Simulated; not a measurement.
# Os2LuGe2, a composed functional: a self-consistent calculation at fixed positions

Program: an electronic-structure code (development build), plane waves with its own PAW datasets. The cell is a known structure type with other elements put in, then strained and with its atoms displaced. It was generated, and needn't be a real material.

## Input

Lengths are in Å, energies in eV and positions fractional. Keys for the starting density, mixing and convergence are left out.

```yaml
crystal:
  lattice:
    - [0.032686, 4.025583, 0.057959]
    - [4.0753, 0.032686, 0.051944]
    - [1.993639, 1.961792, -4.706023]
  atoms:
    - { symbol: Os, position: [0.777377, 0.21029, 0.478598] }
    - { symbol: Os, position: [0.232743, 0.797918, 0.518284] }
    - { symbol: Lu, position: [0.981329, 0.994062, 0.983277] }
    - { symbol: Ge, position: [0.319679, 0.381891, 0.280129] }
    - { symbol: Ge, position: [0.644755, 0.662147, 0.750978] }
kpoints:
  mp_grid: { grid: [5, 5, 4], shift: [0.5, 0.5, 0.0] }
magnetization:
  spin_polarized: false
scf:
  occupations: { method: methfessel_paxton, width: 0.2963 }
  lower_state_search: "off"
hamiltonian:
  pseudopotentials: { kind: paw }
  xc: { exchange: r2scan, correlation: pbe }
basis:
  ecutwfc: 500
```

## Result

- Free energy: -46135.1623 eV per cell, -9227.0325 eV per atom (its zero depends on the PAW datasets)
- Energy extrapolated to zero smearing: -46135.1603 eV per cell
- Valence electrons: 85
- k-points at the start of the run: 51
- Spin: not polarised

Electrons near each atom are the smooth valence density's integral over a sphere (radii in Å: Os 1.40, Lu 1.40, Ge 1.40). The spheres may overlap, only waves up to 11 Å⁻¹ are summed, and the values aren't ionic charges.

| Atom | Electrons |
|---|---|
| Os 1 | 15.83 |
| Os 2 | 15.63 |
| Lu 3 | 22.94 |
| Ge 4 | 14.45 |
| Ge 5 | 14.25 |

Long-wave Fourier components of the smooth valence density, as its integral over the cell times exp(-iG·r), in electrons:

| h k l | d, Å | Re | Im |
|---|---|---|---|
| 0 0 1 | 4.758 | -6.48 | 2.18 |
| 0 1 0 | 3.780 | 11.6 | 2.49 |
| 1 0 0 | 3.744 | 11.0 | 0.92 |
| 0 1 1 | 3.712 | -4.63 | 6.48 |
| 1 0 1 | 3.669 | 1.02 | 3.98 |
| 1 1 1 | 2.885 | 17.4 | 2.87 |
| 1 -1 0 | 2.841 | 18.8 | 6.09 |
| 0 1 -1 | 2.534 | 27.5 | -1.53 |
| 1 0 -1 | 2.526 | 26.7 | 3.60 |
| 1 1 0 | 2.510 | 24.1 | 1.67 |
| 0 1 2 | 2.473 | 34.4 | -0.69 |
| 1 0 2 | 2.458 | 24.1 | 3.91 |
| 1 -1 -1 | 2.442 | 23.4 | -1.92 |
| 1 -1 1 | 2.437 | 29.1 | 2.88 |

This state isn't known to be the ground state.
